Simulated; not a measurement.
# Al6Ni4Eu2, PBE: a self-consistent calculation at fixed positions

Program: an electronic-structure code (development build), plane waves with its own PAW datasets. The cell is a known structure type with other elements put in, then strained and with its atoms displaced. It was generated, and needn't be a real material.

## Input

Lengths are in Å, energies in eV and positions fractional. Keys for the starting density, mixing and convergence are left out.

```yaml
crystal:
  lattice:
    - [5.12166, 3.839907, 0.054591]
    - [5.128876, -3.849278, -0.022789]
    - [-0.01606, -0.050745, -5.217858]
  atoms:
    - { symbol: Al, position: [0.475902, 0.922526, 0.752026] }
    - { symbol: Al, position: [0.517475, 0.076883, 0.241077] }
    - { symbol: Al, position: [0.92, 0.478257, 0.256623] }
    - { symbol: Al, position: [0.079329, 0.518088, 0.745908] }
    - { symbol: Ni, position: [0.195856, 0.199463, 0.002935] }
    - { symbol: Ni, position: [0.794983, 0.802406, 0.505034] }
    - { symbol: Ni, position: [0.794108, 0.799718, 0.999929] }
    - { symbol: Ni, position: [0.200744, 0.196848, 0.486807] }
    - { symbol: Al, position: [0.065574, 0.938651, 0.751013] }
    - { symbol: Al, position: [0.940683, 0.054219, 0.255328] }
    - { symbol: Eu, position: [0.648157, 0.340749, 0.746679] }
    - { symbol: Eu, position: [0.352071, 0.657222, 0.249531] }
kpoints:
  mp_grid: { grid: [3, 3, 4], shift: [0.0, 0.0, 0.5] }
magnetization:
  spin_polarized: false
scf:
  occupations: { method: fermi_dirac }
  lower_state_search: "off"
hamiltonian:
  pseudopotentials: { kind: paw }
  xc: pbe
basis:
  ecutwfc: 420
```

## Result

- Free energy: -44110.5411 eV per cell, -3675.8784 eV per atom (its zero depends on the PAW datasets)
- Energy extrapolated to zero smearing: -44109.6174 eV per cell
- Valence electrons: 124
- k-points at the start of the run: 18
- Spin: not polarised

Electrons near each atom are the smooth valence density's integral over a sphere (radii in Å: Al 1.40, Ni 1.38, Eu 1.40). The spheres may overlap, only waves up to 11 Å⁻¹ are summed, and the values aren't ionic charges.

| Atom | Electrons |
|---|---|
| Al 1 | 2.38 |
| Al 2 | 2.38 |
| Al 3 | 2.32 |
| Al 4 | 2.31 |
| Ni 5 | 17.93 |
| Ni 6 | 17.90 |
| Ni 7 | 17.89 |
| Ni 8 | 17.93 |
| Al 9 | 2.38 |
| Al 10 | 2.40 |
| Eu 11 | 14.71 |
| Eu 12 | 14.72 |

Long-wave Fourier components of the smooth valence density, as its integral over the cell times exp(-iG·r), in electrons:

| h k l | d, Å | Re | Im |
|---|---|---|---|
| 0 1 0 | 6.156 | 9.04 | 0.00 |
| 1 0 0 | 6.145 | 6.09 | 0.31 |
| 0 0 1 | 5.217 | -0.23 | -1.13 |
| 1 1 0 | 5.125 | -28.0 | -1.26 |
| 1 0 -1 | 4.016 | 19.0 | 0.22 |
| 0 1 1 | 4.004 | 15.5 | -0.04 |
| 0 1 -1 | 3.957 | -15.9 | 0.43 |
| 1 0 1 | 3.939 | -18.2 | -0.46 |
| 1 -1 0 | 3.844 | 49.7 | 1.18 |
| 1 1 -1 | 3.667 | 2.24 | -1.27 |
| 1 1 1 | 3.645 | -2.91 | 0.36 |
| 1 2 0 | 3.125 | -53.3 | -1.31 |
| 1 -1 -1 | 3.124 | -18.4 | 1.84 |
| 2 1 0 | 3.120 | -55.7 | -2.17 |

This state isn't known to be the ground state.
